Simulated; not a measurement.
# YSi2Rh2, PBE: a self-consistent calculation at fixed positions

Program: an electronic-structure code (development build), plane waves with its own PAW datasets. The cell is disordered. It was generated, and needn't be a real material.

## Input

Lengths are in Å, energies in eV and positions fractional. Keys for the starting density, mixing and convergence are left out.

```yaml
crystal:
  lattice:
    - [4.298041, -0.027112, 0.239467]
    - [0.608491, 4.065021, 0.818726]
    - [-0.259136, -0.532527, 4.597853]
  atoms:
    - { symbol: "Y", position: [0.390374, 0.597765, 0.676893] }
    - { symbol: Si, position: [0.8421, 0.907152, 0.460844] }
    - { symbol: Si, position: [0.909611, 0.401771, 0.39282] }
    - { symbol: Rh, position: [0.856187, 0.883967, 0.961652] }
    - { symbol: Rh, position: [0.399631, 0.204736, 0.203748] }
kpoints:
  mp_grid: { grid: [4, 4, 4], shift: [0.0, 0.5, 0.0] }
magnetization:
  spin_polarized: false
scf:
  occupations: { method: fermi_dirac }
  lower_state_search: "off"
hamiltonian:
  pseudopotentials: { kind: paw }
  xc: pbe
basis:
  ecutwfc: 420
```

## Result

- Free energy: -17925.7650 eV per cell, -3585.1530 eV per atom (its zero depends on the PAW datasets)
- Energy extrapolated to zero smearing: -17925.7100 eV per cell
- Valence electrons: 53
- k-points at the start of the run: 32
- Spin: not polarised

Electrons near each atom are the smooth valence density's integral over a sphere (radii in Å: Y 1.40, Si 1.40, Rh 1.40). The spheres may overlap, only waves up to 11 Å⁻¹ are summed, and the values aren't ionic charges.

| Atom | Electrons |
|---|---|
| Y 1 | 9.20 |
| Si 2 | 4.46 |
| Si 3 | 4.07 |
| Rh 4 | 16.50 |
| Rh 5 | 16.49 |

Long-wave Fourier components of the smooth valence density, as its integral over the cell times exp(-iG·r), in electrons:

| h k l | d, Å | Re | Im |
|---|---|---|---|
| 0 0 1 | 4.623 | 9.82 | -5.10 |
| 1 0 0 | 4.256 | -5.18 | 0.98 |
| 0 1 0 | 4.132 | 7.72 | 0.23 |
| 1 1 0 | 3.216 | -4.55 | 18.8 |
| 0 1 1 | 3.203 | -4.50 | -2.06 |
| 1 0 -1 | 3.149 | 9.21 | 0.98 |
| 1 0 1 | 3.114 | -0.08 | 12.3 |
| 0 1 -1 | 2.972 | 24.7 | 6.96 |
| 1 -1 0 | 2.764 | 14.5 | -2.68 |
| 1 1 1 | 2.704 | -1.72 | 22.3 |
| 1 1 -1 | 2.580 | -7.10 | -0.66 |
| 1 -1 -1 | 2.435 | 20.1 | -3.08 |
| 1 -1 1 | 2.315 | -2.75 | -2.23 |
| 0 0 2 | 2.311 | -1.45 | -3.00 |

This state isn't known to be the ground state.
